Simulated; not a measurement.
# Sn4Ga2Nb10, r2SCAN: a self-consistent calculation at fixed positions

Program: an electronic-structure code (development build), plane waves with its own PAW datasets. The cell is strained, with displaced atoms. It was generated, and needn't be a real material.

## Input

Lengths are in Å, energies in eV and positions fractional. Keys for the starting density, mixing and convergence are left out.

```yaml
crystal:
  lattice:
    - [0.051955, -0.002086, 5.205047]
    - [5.365836, -5.29605, 2.657775]
    - [5.354587, 5.336754, -2.551537]
  atoms:
    - { symbol: Sn, position: [0.642885, 0.50321, 0.823799] }
    - { symbol: Sn, position: [0.15174, 0.160106, 0.501157] }
    - { symbol: Sn, position: [0.344981, 0.489001, 0.169444] }
    - { symbol: Sn, position: [0.81737, 0.836889, 0.506321] }
    - { symbol: Ga, position: [0.261846, 0.00411, 0.008765] }
    - { symbol: Ga, position: [0.746176, 0.02696, 0.002964] }
    - { symbol: Nb, position: [0.770772, 0.49745, 0.505053] }
    - { symbol: Nb, position: [0.250716, 0.509392, 0.511745] }
    - { symbol: Nb, position: [0.219168, 0.847599, 0.287988] }
    - { symbol: Nb, position: [0.070062, 0.718443, 0.863736] }
    - { symbol: Nb, position: [0.787938, 0.143922, 0.712392] }
    - { symbol: Nb, position: [0.918465, 0.30166, 0.172996] }
    - { symbol: Nb, position: [0.277821, 0.292909, 0.856308] }
    - { symbol: Nb, position: [0.43375, 0.863584, 0.715153] }
    - { symbol: Nb, position: [0.731879, 0.704716, 0.161816] }
    - { symbol: Nb, position: [0.545102, 0.151864, 0.29533] }
kpoints:
  mp_grid: { grid: [4, 3, 3], shift: [0.0, 0.5, 0.5] }
magnetization:
  spin_polarized: false
scf:
  occupations: { method: fermi_dirac }
  lower_state_search: "off"
hamiltonian:
  pseudopotentials: { kind: paw }
  xc: r2scan
basis:
  ecutwfc: 500
```

## Result

- Free energy: -77375.4685 eV per cell, -4835.9668 eV per atom (its zero depends on the PAW datasets)
- Energy extrapolated to zero smearing: -77375.3117 eV per cell
- Valence electrons: 212
- k-points at the start of the run: 19
- Spin: not polarised

Electrons near each atom are the smooth valence density's integral over a sphere (radii in Å: Sn 1.40, Ga 1.40, Nb 1.40). The spheres may overlap, only waves up to 11 Å⁻¹ are summed, and the values aren't ionic charges.

| Atom | Electrons |
|---|---|
| Sn 1 | 12.62 |
| Sn 2 | 12.68 |
| Sn 3 | 12.67 |
| Sn 4 | 12.66 |
| Ga 5 | 12.50 |
| Ga 6 | 12.51 |
| Nb 7 | 11.53 |
| Nb 8 | 11.51 |
| Nb 9 | 11.23 |
| Nb 10 | 11.20 |
| Nb 11 | 11.27 |
| Nb 12 | 11.32 |
| Nb 13 | 11.27 |
| Nb 14 | 11.25 |
| Nb 15 | 11.22 |
| Nb 16 | 11.31 |

Long-wave Fourier components of the smooth valence density, as its integral over the cell times exp(-iG·r), in electrons:

| h k l | d, Å | Re | Im |
|---|---|---|---|
| 0 0 1 | 7.577 | 2.63 | -0.89 |
| 0 1 0 | 7.519 | 4.82 | -2.35 |
| 0 1 1 | 5.359 | 7.39 | -0.21 |
| 0 1 -1 | 5.315 | 9.37 | -2.45 |
| 1 1 0 | 4.719 | -0.11 | -0.10 |
| 1 1 -1 | 4.676 | 3.56 | 1.50 |
| 1 0 0 | 4.673 | -1.58 | -0.09 |
| 1 0 -1 | 4.645 | -2.70 | -1.75 |
| 0 0 2 | 3.788 | 3.87 | -1.59 |
| 0 2 0 | 3.760 | 9.55 | -2.09 |
| 1 1 1 | 3.559 | 8.77 | 4.67 |
| 1 2 0 | 3.549 | -9.25 | -1.92 |
| 1 0 1 | 3.533 | -11.2 | -3.12 |
| 1 2 -1 | 3.524 | 10.4 | 2.84 |

This state isn't known to be the ground state.
